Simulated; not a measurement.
# Ca3Si6Ag2, PBE: a self-consistent calculation at fixed positions

Program: an electronic-structure code (development build), plane waves with its own PAW datasets. The cell is a crystal's, with a point defect. It was generated, and needn't be a real material.

## Input

Lengths are in Å, energies in eV and positions fractional. Keys for the starting density, mixing and convergence are left out.

```yaml
crystal:
  lattice:
    - [-3.835887, 7.291708, -0.197765]
    - [4.104664, 0.036481, 4.432279]
    - [4.316417, 7.569354, -0.142925]
  atoms:
    - { symbol: Ca, position: [0.258316, 0.50961, 0.730279] }
    - { symbol: Ca, position: [0.76928, 0.511413, 0.242095] }
    - { symbol: Ca, position: [0.247641, 0.47425, 0.25455] }
    - { symbol: Si, position: [0.824861, 0.987336, 0.334411] }
    - { symbol: Si, position: [0.169831, 0.997837, 0.678047] }
    - { symbol: Si, position: [0.69704, 0.041527, 0.148138] }
    - { symbol: Si, position: [0.326846, 0.008523, 0.850376] }
    - { symbol: Si, position: [0.153192, 0.009487, 0.167015] }
    - { symbol: Si, position: [0.852676, 0.990958, 0.831542] }
    - { symbol: Ag, position: [0.669181, 0.998082, 0.674918] }
    - { symbol: Ag, position: [0.337638, 0.995816, 0.327252] }
kpoints:
  mp_grid: { grid: [4, 4, 3], shift: [0.5, 0.0, 0.5] }
magnetization:
  spin_polarized: false
scf:
  occupations: { method: fermi_dirac }
  lower_state_search: "off"
hamiltonian:
  pseudopotentials: { kind: paw }
  xc: pbe
basis:
  ecutwfc: 420
```

## Result

- Free energy: -24448.3927 eV per cell, -2222.5812 eV per atom (its zero depends on the PAW datasets)
- Energy extrapolated to zero smearing: -24448.3169 eV per cell
- Valence electrons: 92
- k-points at the start of the run: 24
- Spin: not polarised

Electrons near each atom are the smooth valence density's integral over a sphere (radii in Å: Ca 1.40, Si 1.40, Ag 1.40). The spheres may overlap, only waves up to 11 Å⁻¹ are summed, and the values aren't ionic charges.

| Atom | Electrons |
|---|---|
| Ca 1 | 8.43 |
| Ca 2 | 8.43 |
| Ca 3 | 8.37 |
| Si 4 | 3.50 |
| Si 5 | 3.44 |
| Si 6 | 3.42 |
| Si 7 | 3.40 |
| Si 8 | 3.47 |
| Si 9 | 3.40 |
| Ag 10 | 18.20 |
| Ag 11 | 18.21 |

Long-wave Fourier components of the smooth valence density, as its integral over the cell times exp(-iG·r), in electrons:

| h k l | d, Å | Re | Im |
|---|---|---|---|
| 1 0 1 | 7.412 | -5.85 | 0.38 |
| 0 0 1 | 5.665 | -12.7 | -7.81 |
| 0 1 1 | 5.614 | -12.7 | 7.28 |
| 1 -1 0 | 5.546 | -12.7 | 8.18 |
| 1 0 0 | 5.359 | -12.4 | -7.35 |
| 0 1 0 | 4.401 | 22.8 | -0.12 |
| 1 -1 -1 | 4.069 | 32.7 | -2.15 |
| 1 0 2 | 3.955 | 24.5 | 5.55 |
| 1 -1 1 | 3.864 | -20.0 | -1.35 |
| 1 1 2 | 3.853 | 27.7 | -7.72 |
| 2 -1 1 | 3.788 | 23.1 | -8.54 |
| 1 1 1 | 3.709 | -19.6 | 1.59 |
| 2 0 2 | 3.706 | 1.83 | 0.91 |
| 0 1 2 | 3.672 | -2.66 | 2.26 |

This state isn't known to be the ground state.
